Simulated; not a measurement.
# BaMg4H3, PBE: a self-consistent calculation at fixed positions

Program: an electronic-structure code (development build), plane waves with its own PAW datasets. The cell is a known structure type with other elements put in, then strained and with its atoms displaced. It was generated, and needn't be a real material.

## Input

Lengths are in Å, energies in eV and positions fractional. Keys for the starting density, mixing and convergence are left out.

```yaml
crystal:
  lattice:
    - [4.335837, 0.089361, 0.072639]
    - [0.089361, 4.276088, 0.009092]
    - [0.137111, 0.017161, 8.130607]
  atoms:
    - { symbol: Ba, position: [0.018388, 0.990468, 0.977226] }
    - { symbol: Mg, position: [0.98443, 0.504279, 0.348257] }
    - { symbol: Mg, position: [0.520454, 0.009389, 0.326922] }
    - { symbol: Mg, position: [0.020227, 0.539849, 0.671128] }
    - { symbol: Mg, position: [0.473679, 0.993488, 0.676422] }
    - { symbol: H, position: [0.974654, 0.933486, 0.488979] }
    - { symbol: H, position: [0.52172, 0.436915, 0.148573] }
    - { symbol: H, position: [0.520721, 0.496834, 0.822669] }
kpoints:
  mp_grid: { grid: [4, 4, 3], shift: [0.5, 0.5, 0.0] }
magnetization:
  spin_polarized: false
scf:
  occupations: { method: fermi_dirac, width: 0.1095 }
  lower_state_search: "off"
hamiltonian:
  pseudopotentials: { kind: paw }
  xc: pbe
basis:
  ecutwfc: 420
```

## Result

- Free energy: -13689.2549 eV per cell, -1711.1569 eV per atom (its zero depends on the PAW datasets)
- Energy extrapolated to zero smearing: -13689.1981 eV per cell
- Valence electrons: 53
- k-points at the start of the run: 24
- Spin: not polarised

Electrons near each atom are the smooth valence density's integral over a sphere (radii in Å: Ba 1.40, Mg 1.40, H 0.66). The spheres may overlap, only waves up to 11 Å⁻¹ are summed, and the values aren't ionic charges.

| Atom | Electrons |
|---|---|
| Ba 1 | 7.43 |
| Mg 2 | 8.90 |
| Mg 3 | 8.87 |
| Mg 4 | 8.99 |
| Mg 5 | 8.94 |
| H 6 | 0.57 |
| H 7 | 0.54 |
| H 8 | 0.55 |

Long-wave Fourier components of the smooth valence density, as its integral over the cell times exp(-iG·r), in electrons:

| h k l | d, Å | Re | Im |
|---|---|---|---|
| 0 0 1 | 8.127 | -10.1 | 1.92 |
| 1 0 0 | 4.331 | 4.82 | -0.85 |
| 0 1 0 | 4.273 | 4.93 | 2.39 |
| 0 0 2 | 4.064 | -11.3 | 2.49 |
| 1 0 1 | 3.877 | 5.75 | 0.62 |
| 0 1 1 | 3.787 | 1.77 | -0.91 |
| 0 1 -1 | 3.777 | 6.73 | -1.54 |
| 1 0 -1 | 3.770 | -1.70 | -1.42 |
| 1 1 0 | 3.107 | -22.1 | 2.33 |
| 1 0 2 | 3.014 | 3.55 | 1.85 |
| 1 -1 0 | 2.981 | -22.6 | -3.40 |
| 0 1 2 | 2.949 | 3.62 | -0.12 |
| 0 1 -2 | 2.940 | 0.64 | -0.70 |
| 1 1 1 | 2.928 | 16.8 | -1.01 |

This state isn't known to be the ground state.
